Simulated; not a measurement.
# V2F6, r2SCAN: a self-consistent calculation at fixed positions

Program: an electronic-structure code (development build), plane waves with its own PAW datasets. The cell matches entry 1000468 of the Crystallography Open Database, at 1.031 times its volume per atom.

## Input

Lengths are in Å, energies in eV and positions fractional. Keys for the starting density, mixing and convergence are left out.

```yaml
crystal:
  lattice:
    - [2.61066814, 1.50726683, 4.52555888]
    - [-2.61066814, 1.50726683, 4.52555888]
    - [0.0, -3.01454376, 4.52555888]
  atoms:
    - { symbol: V, position: [0.0, 0.0, 0.0] }
    - { symbol: V, position: [0.5, 0.5, 0.5] }
    - { symbol: F, position: [0.6501, 0.8499, 0.25] }
    - { symbol: F, position: [0.25, 0.6501, 0.8499] }
    - { symbol: F, position: [0.8499, 0.25, 0.6501] }
    - { symbol: F, position: [0.3499, 0.1501, 0.75] }
    - { symbol: F, position: [0.75, 0.3499, 0.1501] }
    - { symbol: F, position: [0.1501, 0.75, 0.3499] }
kpoints:
  mp_grid: { grid: [4, 4, 4], shift: [0.5, 0.5, 0.5] }
magnetization:
  spin_polarized: true
scf:
  occupations: { method: fermi_dirac, width: 0.0245 }
hamiltonian:
  pseudopotentials: { kind: paw }
  xc: r2scan
basis:
  ecutwfc: 500
```

## Result

- Free energy: -10701.4516 eV per cell, -1337.6815 eV per atom (its zero depends on the PAW datasets)
- Energy extrapolated to zero smearing: -10701.4516 eV per cell
- Valence electrons: 68
- k-points at the start of the run: 32 (the crystal's symmetry wasn't imposed)
- Spin: collinear
- Total spin moment of the cell: about 4.0 μB

Electrons near each atom are the smooth valence density's integral over a sphere (radii in Å: V 1.40, F 0.96). The spheres may overlap, only waves up to 11 Å⁻¹ are summed, and the values aren't ionic charges. The spin moments are the program's own, from other spheres that don't overlap.

| Atom | Electrons | Spin moment, μB |
|---|---|---|
| V 1 | 12.67 | 1.56 |
| V 2 | 12.67 | 1.56 |
| F 3 | 6.77 | 0.01 |
| F 4 | 6.77 | 0.01 |
| F 5 | 6.77 | 0.02 |
| F 6 | 6.77 | 0.01 |
| F 7 | 6.77 | 0.01 |
| F 8 | 6.77 | 0.02 |

Long-wave Fourier components of the smooth valence density, as its integral over the cell times exp(-iG·r), in electrons:

| h k l | d, Å | Re | Im |
|---|---|---|---|
| 0 0 1 | 4.290 | -0.04 | 0.00 |
| 1 0 0 | 4.290 | 0.04 | 0.00 |
| 1 0 1 | 3.763 | 26.0 | 0.00 |
| 0 1 1 | 3.763 | 26.0 | 0.00 |
| 1 1 0 | 3.763 | 26.0 | 0.00 |
| 1 1 2 | 2.715 | 8.82 | 0.00 |
| 1 2 1 | 2.715 | 8.80 | 0.00 |
| 2 1 1 | 2.715 | 8.82 | 0.00 |
| 0 1 -1 | 2.611 | 1.53 | 0.00 |
| 1 0 -1 | 2.611 | 1.55 | 0.00 |
| 1 -1 0 | 2.611 | 1.53 | 0.00 |
| 1 2 2 | 2.328 | 0.04 | 0.00 |
| 2 2 1 | 2.328 | -0.04 | 0.00 |
| 2 2 2 | 2.263 | -14.0 | 0.00 |

This state isn't known to be the ground state.
